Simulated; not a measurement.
# Ag2Ga2, PBE: a self-consistent calculation at fixed positions

Program: an electronic-structure code (development build), plane waves with its own PAW datasets. The cell is a crystal's, with a point defect. It was generated, and needn't be a real material.

## Input

Lengths are in Å, energies in eV and positions fractional. Keys for the starting density, mixing and convergence are left out.

```yaml
crystal:
  lattice:
    - [3.262314, 0.007511, -3.242223]
    - [0.064736, 3.113531, 0.057226]
    - [3.277642, 0.121962, 3.257551]
  atoms:
    - { symbol: Ag, position: [0.012646, 0.489395, 0.503404] }
    - { symbol: Ga, position: [0.506745, 0.486866, 0.997127] }
    - { symbol: Ga, position: [0.001752, 0.005588, 0.993479] }
    - { symbol: Ag, position: [0.483833, 0.013418, 0.502232] }
kpoints:
  mp_grid: { grid: [4, 6, 4], shift: [0.0, 0.5, 0.0] }
magnetization:
  spin_polarized: false
scf:
  occupations: { method: cold, width: 0.0877 }
  lower_state_search: "off"
hamiltonian:
  pseudopotentials: { kind: paw }
  xc: pbe
basis:
  ecutwfc: 420
```

## Result

- Free energy: -22746.6615 eV per cell, -5686.6654 eV per atom (its zero depends on the PAW datasets)
- Energy extrapolated to zero smearing: -22746.6617 eV per cell
- Valence electrons: 64
- k-points at the start of the run: 48
- Spin: not polarised

Electrons near each atom are the smooth valence density's integral over a sphere (radii in Å: Ag 1.40, Ga 1.40). The spheres may overlap, only waves up to 11 Å⁻¹ are summed, and the values aren't ionic charges.

| Atom | Electrons |
|---|---|
| Ag 1 | 18.19 |
| Ga 2 | 12.00 |
| Ga 3 | 12.00 |
| Ag 4 | 18.19 |

Long-wave Fourier components of the smooth valence density, as its integral over the cell times exp(-iG·r), in electrons:

| h k l | d, Å | Re | Im |
|---|---|---|---|
| 0 0 1 | 4.616 | -9.79 | 1.20 |
| 1 0 0 | 4.599 | 0.04 | -2.51 |
| 1 0 1 | 3.268 | 0.02 | 3.05 |
| 1 0 -1 | 3.248 | -0.06 | 2.40 |
| 0 1 0 | 3.110 | 0.01 | -3.05 |
| 0 1 1 | 2.646 | 0.09 | 0.84 |
| 1 1 0 | 2.580 | -5.71 | -0.10 |
| 1 -1 0 | 2.573 | -5.43 | -1.27 |
| 0 1 -1 | 2.517 | -0.02 | 0.58 |
| 0 0 2 | 2.308 | 35.2 | 0.19 |
| 1 1 1 | 2.300 | 35.2 | 0.09 |
| 2 0 0 | 2.300 | 34.8 | -0.39 |
| 1 -1 -1 | 2.288 | 34.6 | -0.48 |
| 1 -1 1 | 2.209 | 33.5 | -0.28 |

This state isn't known to be the ground state.
